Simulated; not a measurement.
# K2Sb2V2F7, PBE: a self-consistent calculation at fixed positions

Program: an electronic-structure code (development build), plane waves with its own PAW datasets. The cell is a known structure type with other elements put in, at an estimated volume. It was generated, and needn't be a real material.

## Input

Lengths are in Å, energies in eV and positions fractional. Keys for the starting density, mixing and convergence are left out.

```yaml
crystal:
  lattice:
    - [5.71865257, 0.0, 0.0]
    - [-2.85932579, 4.95250004, 0.0]
    - [0.0, 0.0, 8.16805287]
  symmetry: { detect: false, time_reversal: true }
  atoms:
    - { symbol: K, position: [0.33333, 0.66667, 0.58969] }
    - { symbol: K, position: [0.66667, 0.33333, 0.41031] }
    - { symbol: Sb, position: [0.33333, 0.66667, 0.15516] }
    - { symbol: Sb, position: [0.66667, 0.33333, 0.84484] }
    - { symbol: V, position: [0.0, 0.0, 0.21158], spin: 2.0 }
    - { symbol: V, position: [0.0, 0.0, 0.78842], spin: -2.0 }
    - { symbol: F, position: [0.16874, 0.83126, 0.2895] }
    - { symbol: F, position: [0.16874, 0.33748, 0.2895] }
    - { symbol: F, position: [0.66252, 0.83126, 0.2895] }
    - { symbol: F, position: [0.83126, 0.16874, 0.7105] }
    - { symbol: F, position: [0.33748, 0.16874, 0.7105] }
    - { symbol: F, position: [0.83126, 0.66252, 0.7105] }
    - { symbol: F, position: [0.0, 0.0, 0.0] }
kpoints:
  mp_grid: { grid: [4, 4, 3], shift: [0.0, 0.0, 0.0] }
magnetization:
  spin_polarized: true
scf:
  occupations: { method: fermi_dirac }
  lower_state_search: standard
hamiltonian:
  pseudopotentials: { kind: paw }
  xc: pbe
basis:
  ecutwfc: 420
```

## Result

- Free energy: -27519.2075 eV per cell, -2116.8621 eV per atom (its zero depends on the PAW datasets)
- Energy extrapolated to zero smearing: -27519.0868 eV per cell
- Valence electrons: 123
- k-points at the start of the run: 26
- Spin: collinear
- Total spin moment of the cell: about -5.7 μB

Electrons near each atom are the smooth valence density's integral over a sphere (radii in Å: K 1.40, Sb 1.40, V 1.40, F 0.96). The spheres may overlap, only waves up to 11 Å⁻¹ are summed, and the values aren't ionic charges. The spin moments are the program's own, from other spheres that don't overlap.

| Atom | Electrons | Spin moment, μB |
|---|---|---|
| K 1 | 7.84 | -0.01 |
| K 2 | 7.84 | -0.01 |
| Sb 3 | 13.47 | -0.01 |
| Sb 4 | 13.47 | -0.01 |
| V 5 | 14.10 | -1.69 |
| V 6 | 14.10 | -1.69 |
| F 7 | 6.86 | -0.04 |
| F 8 | 6.86 | -0.04 |
| F 9 | 6.86 | -0.04 |
| F 10 | 6.86 | -0.04 |
| F 11 | 6.86 | -0.04 |
| F 12 | 6.86 | -0.04 |
| F 13 | 6.92 | -0.03 |

Long-wave Fourier components of the smooth valence density, as its integral over the cell times exp(-iG·r), in electrons:

| h k l | d, Å | Re | Im |
|---|---|---|---|
| 0 0 1 | 8.168 | 4.69 | 0.00 |
| 0 1 0 | 4.952 | 14.7 | 0.00 |
| 1 0 0 | 4.952 | 14.7 | 0.00 |
| 1 -1 0 | 4.952 | 14.7 | 0.00 |
| 0 1 1 | 4.235 | 29.0 | 0.00 |
| 0 1 -1 | 4.235 | -11.9 | 0.00 |
| 1 0 1 | 4.235 | -11.9 | 0.00 |
| 1 0 -1 | 4.235 | 29.0 | 0.00 |
| 1 -1 1 | 4.235 | 29.0 | 0.00 |
| 1 -1 -1 | 4.235 | -11.9 | 0.00 |
| 0 0 2 | 4.084 | -45.8 | 0.00 |
| 0 1 2 | 3.151 | 4.98 | 0.00 |
| 0 1 -2 | 3.151 | -31.3 | 0.00 |
| 1 0 2 | 3.151 | -31.3 | 0.00 |

This state isn't known to be the ground state.
